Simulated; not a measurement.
# O8Ag6As2, PBE: a self-consistent calculation at fixed positions

Program: an electronic-structure code (development build), plane waves with its own PAW datasets. The cell matches entry 1510036 of the Crystallography Open Database, at 1.044 times its volume per atom.

## Input

Lengths are in Å, energies in eV and positions fractional. Keys for the starting density, mixing and convergence are left out.

```yaml
crystal:
  lattice:
    - [6.204841, 0.0, 0.0]
    - [0.0, 6.204841, 0.0]
    - [0.0, 0.0, 6.204841]
  atoms:
    - { symbol: O, position: [0.35, 0.35, 0.35] }
    - { symbol: O, position: [0.85, 0.15, 0.15] }
    - { symbol: O, position: [0.65, 0.65, 0.35] }
    - { symbol: O, position: [0.15, 0.85, 0.15] }
    - { symbol: O, position: [0.35, 0.65, 0.65] }
    - { symbol: O, position: [0.85, 0.85, 0.85] }
    - { symbol: O, position: [0.65, 0.35, 0.65] }
    - { symbol: O, position: [0.15, 0.15, 0.85] }
    - { symbol: Ag, position: [0.5, 0.25, 0.0] }
    - { symbol: Ag, position: [0.75, 0.0, 0.5] }
    - { symbol: Ag, position: [0.5, 0.75, 0.0] }
    - { symbol: Ag, position: [0.25, 0.0, 0.5] }
    - { symbol: Ag, position: [0.0, 0.5, 0.25] }
    - { symbol: Ag, position: [0.0, 0.5, 0.75] }
    - { symbol: As, position: [0.0, 0.0, 0.0] }
    - { symbol: As, position: [0.5, 0.5, 0.5] }
kpoints:
  mp_grid: { grid: [3, 3, 3], shift: [0.5, 0.5, 0.5] }
magnetization:
  spin_polarized: false
scf:
  occupations: { method: methfessel_paxton, width: 0.0687 }
  lower_state_search: "off"
hamiltonian:
  pseudopotentials: { kind: paw }
  xc: pbe
basis:
  ecutwfc: 420
```

## Result

- Free energy: -59782.9881 eV per cell, -3736.4368 eV per atom (its zero depends on the PAW datasets)
- Energy extrapolated to zero smearing: -59782.9881 eV per cell
- Valence electrons: 192
- k-points at the start of the run: 4
- Spin: not polarised

Electrons near each atom are the smooth valence density's integral over a sphere (radii in Å: O 0.95, Ag 1.40, As 1.40). The spheres may overlap, only waves up to 11 Å⁻¹ are summed, and the values aren't ionic charges.

| Atom | Electrons |
|---|---|
| O 1 | 5.83 |
| O 2 | 5.83 |
| O 3 | 5.83 |
| O 4 | 5.83 |
| O 5 | 5.83 |
| O 6 | 5.83 |
| O 7 | 5.83 |
| O 8 | 5.83 |
| Ag 9 | 17.84 |
| Ag 10 | 17.84 |
| Ag 11 | 17.84 |
| Ag 12 | 17.84 |
| Ag 13 | 17.84 |
| Ag 14 | 17.84 |
| As 15 | 18.12 |
| As 16 | 18.12 |

Long-wave Fourier components of the smooth valence density, as its integral over the cell times exp(-iG·r), in electrons:

| h k l | d, Å | Re | Im |
|---|---|---|---|
| 0 1 1 | 4.388 | 7.41 | 0.00 |
| 0 1 -1 | 4.388 | 7.41 | 0.00 |
| 1 0 1 | 4.388 | 7.41 | 0.00 |
| 1 0 -1 | 4.388 | 7.41 | 0.00 |
| 1 1 0 | 4.388 | 7.41 | 0.00 |
| 1 -1 0 | 4.388 | 7.41 | 0.00 |
| 0 0 2 | 3.102 | 34.7 | 0.00 |
| 0 2 0 | 3.102 | 34.7 | 0.00 |
| 2 0 0 | 3.102 | 34.7 | 0.00 |
| 0 1 2 | 2.775 | 47.8 | 0.00 |
| 0 1 -2 | 2.775 | 47.8 | 0.00 |
| 0 2 1 | 2.775 | -47.8 | 0.00 |
| 0 2 -1 | 2.775 | -47.8 | 0.00 |
| 1 0 2 | 2.775 | -47.8 | 0.00 |

This state isn't known to be the ground state.
